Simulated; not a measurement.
# Pb2O6Rb4, r2SCAN: a self-consistent calculation at fixed positions

Program: an electronic-structure code (development build), plane waves with its own PAW datasets. The cell is disordered. It was generated, and needn't be a real material.

## Input

Lengths are in Å, energies in eV and positions fractional. Keys for the starting density, mixing and convergence are left out.

```yaml
crystal:
  lattice:
    - [5.008737, -0.465692, 0.896449]
    - [0.89441, 7.277193, -0.212712]
    - [0.989356, -0.16807, 7.577753]
  atoms:
    - { symbol: Pb, position: [0.772545, 0.622404, 0.499235] }
    - { symbol: Pb, position: [0.597667, 0.862089, 0.789737] }
    - { symbol: O, position: [0.109487, 0.904169, 0.945268] }
    - { symbol: O, position: [0.289776, 0.005984, 0.192111] }
    - { symbol: O, position: [0.803641, 0.084168, 0.42392] }
    - { symbol: O, position: [0.023197, 0.811423, 0.284732] }
    - { symbol: O, position: [0.166076, 0.50047, 0.735216] }
    - { symbol: O, position: [0.185326, 0.492429, 0.338812] }
    - { symbol: Rb, position: [0.609943, 0.69501, 0.146479] }
    - { symbol: Rb, position: [0.208878, 0.966864, 0.558301] }
    - { symbol: Rb, position: [0.613345, 0.289401, 0.747551] }
    - { symbol: Rb, position: [0.954885, 0.251071, 0.10126] }
kpoints:
  mp_grid: { grid: [4, 3, 3], shift: [0.0, 0.5, 0.5] }
magnetization:
  spin_polarized: false
scf:
  occupations: { method: fermi_dirac }
  lower_state_search: "off"
hamiltonian:
  pseudopotentials: { kind: paw }
  xc: r2scan
basis:
  ecutwfc: 500
```

## Result

- Free energy: -40349.2800 eV per cell, -3362.4400 eV per atom (its zero depends on the PAW datasets)
- Energy extrapolated to zero smearing: -40349.1055 eV per cell
- Valence electrons: 100
- k-points at the start of the run: 19
- Spin: not polarised

Electrons near each atom are the smooth valence density's integral over a sphere (radii in Å: Pb 1.40, O 0.95, Rb 1.40). The spheres may overlap, only waves up to 11 Å⁻¹ are summed, and the values aren't ionic charges.

| Atom | Electrons |
|---|---|
| Pb 1 | 12.02 |
| Pb 2 | 11.96 |
| O 3 | 5.39 |
| O 4 | 5.31 |
| O 5 | 5.37 |
| O 6 | 5.35 |
| O 7 | 5.35 |
| O 8 | 5.41 |
| Rb 9 | 7.52 |
| Rb 10 | 7.54 |
| Rb 11 | 7.51 |
| Rb 12 | 7.49 |

Long-wave Fourier components of the smooth valence density, as its integral over the cell times exp(-iG·r), in electrons:

| h k l | d, Å | Re | Im |
|---|---|---|---|
| 0 1 0 | 7.326 | 8.25 | 16.8 |
| 0 0 1 | 7.278 | -8.29 | 0.56 |
| 0 1 -1 | 5.281 | 6.24 | -4.35 |
| 0 1 1 | 5.053 | 8.12 | -3.09 |
| 1 0 0 | 4.867 | 6.19 | 5.91 |
| 1 0 1 | 4.770 | -8.64 | -20.4 |
| 1 1 0 | 4.123 | -4.75 | -9.12 |
| 1 1 1 | 4.010 | -1.14 | -11.4 |
| 1 -1 0 | 3.987 | 1.73 | -0.76 |
| 1 -1 1 | 3.986 | -4.10 | 1.79 |
| 0 2 0 | 3.663 | 5.66 | 4.94 |
| 0 0 2 | 3.639 | -8.65 | 0.38 |
| 1 0 -1 | 3.575 | 1.53 | 6.50 |
| 1 0 2 | 3.462 | 9.17 | 10.4 |

This state isn't known to be the ground state.
